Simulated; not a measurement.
# Ta2O5, a composed functional: a self-consistent calculation at fixed positions

Program: an electronic-structure code (development build), plane waves with its own PAW datasets. The cell is strained, with displaced atoms. It was generated, and needn't be a real material.

## Input

Lengths are in Å, energies in eV and positions fractional. Keys for the starting density, mixing and convergence are left out.

```yaml
crystal:
  lattice:
    - [2.68912607, 2.42396941, -0.00767067]
    - [2.67656643, -2.41000362, -0.00557857]
    - [1.89147587, 0.00736206, -5.72848766]
  atoms:
    - { symbol: Ta, position: [0.21229419, 0.23861442, 0.72475389] }
    - { symbol: Ta, position: [0.77527017, 0.78515546, 0.27103447] }
    - { symbol: O, position: [0.36377285, 0.0328879, 0.0706972] }
    - { symbol: O, position: [0.96051995, 0.65624506, 0.93703608] }
    - { symbol: O, position: [0.75783413, 0.41182843, 0.68370313] }
    - { symbol: O, position: [0.60314675, 0.22779059, 0.31704716] }
    - { symbol: O, position: [0.19089525, 0.79010251, 0.50114126] }
kpoints:
  mp_grid: { grid: [4, 4, 2], shift: [0, 0, 0] }
magnetization:
  spin_polarized: false
scf:
  occupations: { method: fermi_dirac }
hamiltonian:
  pseudopotentials: { kind: paw }
  xc:
    exchange: pbe
    correlation: pbe
    exx: { coeff: 0.376, omega: 0.315 }
basis:
  ecutwfc: 420
```

## Result

The hybrid ran on the mesh above. Its free energy and density were then corrected to a 5×5×3 mesh, by adding the change that a PBE run showed between the two meshes.

- Free energy: -22702.3639 eV per cell, -3243.1948 eV per atom (its zero depends on the PAW datasets)
- Valence electrons: 56
- k-points at the start of the run: 20
- Spin: not polarised

Electrons near each atom are the smooth valence density's integral over a sphere (radii in Å: Ta 1.40, O 0.95). The spheres may overlap, only waves up to 11 Å⁻¹ are summed, and the values aren't ionic charges.

| Atom | Electrons |
|---|---|
| Ta 1 | 11.47 |
| Ta 2 | 11.67 |
| O 3 | 5.72 |
| O 4 | 5.73 |
| O 5 | 5.98 |
| O 6 | 6.02 |
| O 7 | 5.81 |

Long-wave Fourier components of the smooth valence density, as its integral over the cell times exp(-iG·r), in electrons:

| h k l | d, Å | Re | Im |
|---|---|---|---|
| 0 0 1 | 5.724 | -2.69 | -0.26 |
| 1 0 0 | 3.514 | 2.54 | 0.90 |
| 0 1 0 | 3.497 | 1.95 | 0.28 |
| 1 0 1 | 3.337 | 10.6 | 6.73 |
| 0 1 1 | 3.321 | 11.3 | -7.12 |
| 0 0 2 | 2.862 | -7.01 | -0.62 |
| 1 0 -1 | 2.739 | -7.05 | -7.29 |
| 0 1 -1 | 2.733 | -6.04 | 8.68 |
| 1 1 1 | 2.658 | -2.12 | -0.06 |
| 1 1 0 | 2.546 | -7.86 | 1.10 |
| 1 0 2 | 2.503 | -2.33 | -7.48 |
| 0 1 2 | 2.495 | -2.15 | 8.41 |
| 1 -1 0 | 2.417 | -1.67 | -13.9 |
| 1 1 2 | 2.296 | -3.51 | 1.01 |

This state isn't known to be the ground state.
